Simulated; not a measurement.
# K3Na, a composed functional: a self-consistent calculation at fixed positions

Program: an electronic-structure code (development build), plane waves with its own PAW datasets. The cell is a known structure type with other elements put in, then strained and with its atoms displaced. It was generated, and needn't be a real material.

## Input

Lengths are in Å, energies in eV and positions fractional. Keys for the starting density, mixing and convergence are left out.

```yaml
crystal:
  lattice:
    - [0.126835, 4.252435, 4.221664]
    - [4.136181, 0.143867, 4.204632]
    - [4.378631, 4.477853, -0.098583]
  atoms:
    - { symbol: K, position: [0.507774, 0.486728, 0.535454] }
    - { symbol: K, position: [0.76355, 0.747425, 0.765417] }
    - { symbol: Na, position: [0.017842, 0.995585, 0.998408] }
    - { symbol: K, position: [0.25468, 0.277606, 0.199104] }
kpoints:
  mp_grid: { grid: [4, 4, 4], shift: [0.5, 0.0, 0.5] }
magnetization:
  spin_polarized: false
scf:
  occupations: { method: fermi_dirac }
  lower_state_search: "off"
hamiltonian:
  pseudopotentials: { kind: paw }
  xc: { exchange: r2scan, correlation: pbe }
basis:
  ecutwfc: 500
```

## Result

- Free energy: -6114.7244 eV per cell, -1528.6811 eV per atom (its zero depends on the PAW datasets)
- Energy extrapolated to zero smearing: -6114.6954 eV per cell
- Valence electrons: 36
- k-points at the start of the run: 32
- Spin: not polarised

Electrons near each atom are the smooth valence density's integral over a sphere (radii in Å: K 1.40, Na 1.40). The spheres may overlap, only waves up to 11 Å⁻¹ are summed, and the values aren't ionic charges.

| Atom | Electrons |
|---|---|
| K 1 | 7.86 |
| K 2 | 7.87 |
| Na 3 | 8.32 |
| K 4 | 7.87 |

Long-wave Fourier components of the smooth valence density, as its integral over the cell times exp(-iG·r), in electrons:

| h k l | d, Å | Re | Im |
|---|---|---|---|
| 0 0 1 | 5.124 | 3.94 | 1.91 |
| 1 1 1 | 4.969 | -0.80 | 0.74 |
| 1 0 0 | 4.774 | 1.38 | -0.56 |
| 0 1 0 | 4.746 | -0.15 | -0.24 |
| 1 0 1 | 4.280 | 1.23 | -3.07 |
| 1 1 0 | 4.261 | 1.24 | 1.28 |
| 0 1 1 | 4.181 | 1.16 | -0.97 |
| 1 1 2 | 3.129 | 21.1 | -1.65 |
| 0 1 -1 | 3.046 | 21.0 | -0.19 |
| 1 0 -1 | 3.024 | 21.3 | -1.61 |
| 2 1 1 | 2.994 | 21.2 | -3.20 |
| 1 2 1 | 2.946 | 21.3 | -1.84 |
| 1 -1 0 | 2.869 | 20.8 | -1.34 |
| 1 0 2 | 2.659 | -1.51 | 0.92 |

This state isn't known to be the ground state.
